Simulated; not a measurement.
# Rh2Ga4Y2, r2SCAN: a self-consistent calculation at fixed positions

Program: an electronic-structure code (development build), plane waves with its own PAW datasets. The cell is disordered. It was generated, and needn't be a real material.

## Input

Lengths are in Å, energies in eV and positions fractional. Keys for the starting density, mixing and convergence are left out.

```yaml
crystal:
  lattice:
    - [5.844863, 0.008874, -1.143746]
    - [0.105601, 4.720602, 0.489682]
    - [-0.944272, -0.73127, 5.095941]
  atoms:
    - { symbol: Rh, position: [0.637614, 0.721035, 0.086033] }
    - { symbol: Rh, position: [0.247101, 0.111752, 0.677891] }
    - { symbol: Ga, position: [0.540362, 0.214963, 0.136325] }
    - { symbol: Ga, position: [0.666078, 0.166266, 0.606748] }
    - { symbol: Ga, position: [0.259498, 0.856291, 0.125061] }
    - { symbol: Ga, position: [0.400092, 0.569204, 0.61483] }
    - { symbol: "Y", position: [0.993951, 0.309319, 0.149355] }
    - { symbol: "Y", position: [0.934365, 0.651994, 0.639363] }
kpoints:
  mp_grid: { grid: [3, 4, 4], shift: [0.5, 0.0, 0.0] }
magnetization:
  spin_polarized: false
scf:
  occupations: { method: gaussian, width: 0.0191 }
  lower_state_search: "off"
hamiltonian:
  pseudopotentials: { kind: paw }
  xc: r2scan
basis:
  ecutwfc: 500
```

## Result

- Free energy: -35712.8432 eV per cell, -4464.1054 eV per atom (its zero depends on the PAW datasets)
- Energy extrapolated to zero smearing: -35712.8430 eV per cell
- Valence electrons: 108
- k-points at the start of the run: 26
- Spin: not polarised

Electrons near each atom are the smooth valence density's integral over a sphere (radii in Å: Rh 1.40, Ga 1.40, Y 1.40). The spheres may overlap, only waves up to 11 Å⁻¹ are summed, and the values aren't ionic charges.

| Atom | Electrons |
|---|---|
| Rh 1 | 16.53 |
| Rh 2 | 16.47 |
| Ga 3 | 12.62 |
| Ga 4 | 12.33 |
| Ga 5 | 12.42 |
| Ga 6 | 12.38 |
| Y 7 | 9.10 |
| Y 8 | 9.08 |

Long-wave Fourier components of the smooth valence density, as its integral over the cell times exp(-iG·r), in electrons:

| h k l | d, Å | Re | Im |
|---|---|---|---|
| 1 0 0 | 5.546 | -19.8 | -5.17 |
| 0 0 1 | 4.870 | 3.67 | 3.14 |
| 0 1 0 | 4.742 | 5.57 | -3.14 |
| 1 0 -1 | 4.579 | -12.8 | 1.59 |
| 1 -1 0 | 3.627 | -2.83 | -9.42 |
| 1 1 0 | 3.582 | -0.44 | -7.84 |
| 0 1 -1 | 3.475 | -1.83 | 10.0 |
| 1 1 -1 | 3.346 | 0.53 | -13.9 |
| 0 1 1 | 3.325 | 8.97 | 9.25 |
| 1 -1 -1 | 3.244 | -3.23 | -8.84 |
| 1 0 1 | 3.136 | 3.42 | 6.36 |
| 2 0 -1 | 2.908 | 15.1 | -2.68 |
| 2 0 0 | 2.773 | -6.40 | -8.99 |
| 1 -1 1 | 2.660 | 1.59 | 6.05 |

This state isn't known to be the ground state.
